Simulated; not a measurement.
# Ni2F4, PBE +U: a self-consistent calculation at fixed positions

Program: an electronic-structure code (development build), plane waves with its own PAW datasets. The cell is a known structure type with other elements put in, at an estimated volume. It was generated, and needn't be a real material.

## Input

Lengths are in Å, energies in eV and positions fractional. Keys for the starting density, mixing and convergence are left out.

```yaml
crystal:
  lattice:
    - [4.71324515, 0.0, 0.0]
    - [0.0, 4.71324515, 0.0]
    - [0.0, 0.0, 3.09825961]
  atoms:
    - { symbol: Ni, position: [0.0, 0.0, 0.0], spin: 2.0 }
    - { symbol: Ni, position: [0.5, 0.5, 0.5], spin: -2.0 }
    - { symbol: F, position: [0.304, 0.304, 0.0] }
    - { symbol: F, position: [0.696, 0.696, 0.0] }
    - { symbol: F, position: [0.804, 0.196, 0.5] }
    - { symbol: F, position: [0.196, 0.804, 0.5] }
kpoints:
  mp_grid: { grid: [4, 4, 6], shift: [0.5, 0.5, 0.0] }
magnetization:
  spin_polarized: true
scf:
  occupations: { method: fermi_dirac, width: 0.0868 }
hamiltonian:
  pseudopotentials: { kind: paw }
  xc: pbe
  hubbard:
    projectors: all-electron-ortho-atomic
    sites: [{ species: Ni, l: d, u_eff: 3.07 }]
basis:
  ecutwfc: 420
```

## Result

- Free energy: -14911.2316 eV per cell, -2485.2053 eV per atom (its zero depends on the PAW datasets)
- Energy extrapolated to zero smearing: -14911.2316 eV per cell
- Valence electrons: 64
- k-points at the start of the run: 24
- Spin: collinear
- Total spin moment of the cell: about 0.0 μB

Electrons near each atom are the smooth valence density's integral over a sphere (radii in Å: Ni 1.38, F 0.96). The spheres may overlap, only waves up to 11 Å⁻¹ are summed, and the values aren't ionic charges. The spin moments are the program's own, from other spheres that don't overlap.

| Atom | Electrons | Spin moment, μB |
|---|---|---|
| Ni 1 | 17.53 | 1.70 |
| Ni 2 | 17.53 | -1.70 |
| F 3 | 6.74 | -0.03 |
| F 4 | 6.74 | -0.03 |
| F 5 | 6.74 | 0.03 |
| F 6 | 6.74 | 0.03 |

Long-wave Fourier components of the smooth valence density, as its integral over the cell times exp(-iG·r), in electrons:

| h k l | d, Å | Re | Im |
|---|---|---|---|
| 1 1 0 | 3.333 | 30.5 | 0.00 |
| 1 -1 0 | 3.333 | 30.5 | 0.00 |
| 0 1 1 | 2.589 | 18.2 | 0.00 |
| 0 1 -1 | 2.589 | 18.2 | 0.00 |
| 1 0 1 | 2.589 | 18.2 | 0.00 |
| 1 0 -1 | 2.589 | 18.2 | 0.00 |
| 0 2 0 | 2.357 | 9.14 | 0.00 |
| 2 0 0 | 2.357 | 9.14 | 0.00 |
| 1 1 1 | 2.269 | -16.0 | 0.00 |
| 1 1 -1 | 2.269 | -16.0 | 0.00 |
| 1 -1 1 | 2.269 | 16.0 | 0.00 |
| 1 -1 -1 | 2.269 | 16.0 | 0.00 |
| 1 2 0 | 2.108 | 9.97 | 0.00 |
| 1 -2 0 | 2.108 | -9.97 | 0.00 |

This state isn't known to be the ground state.
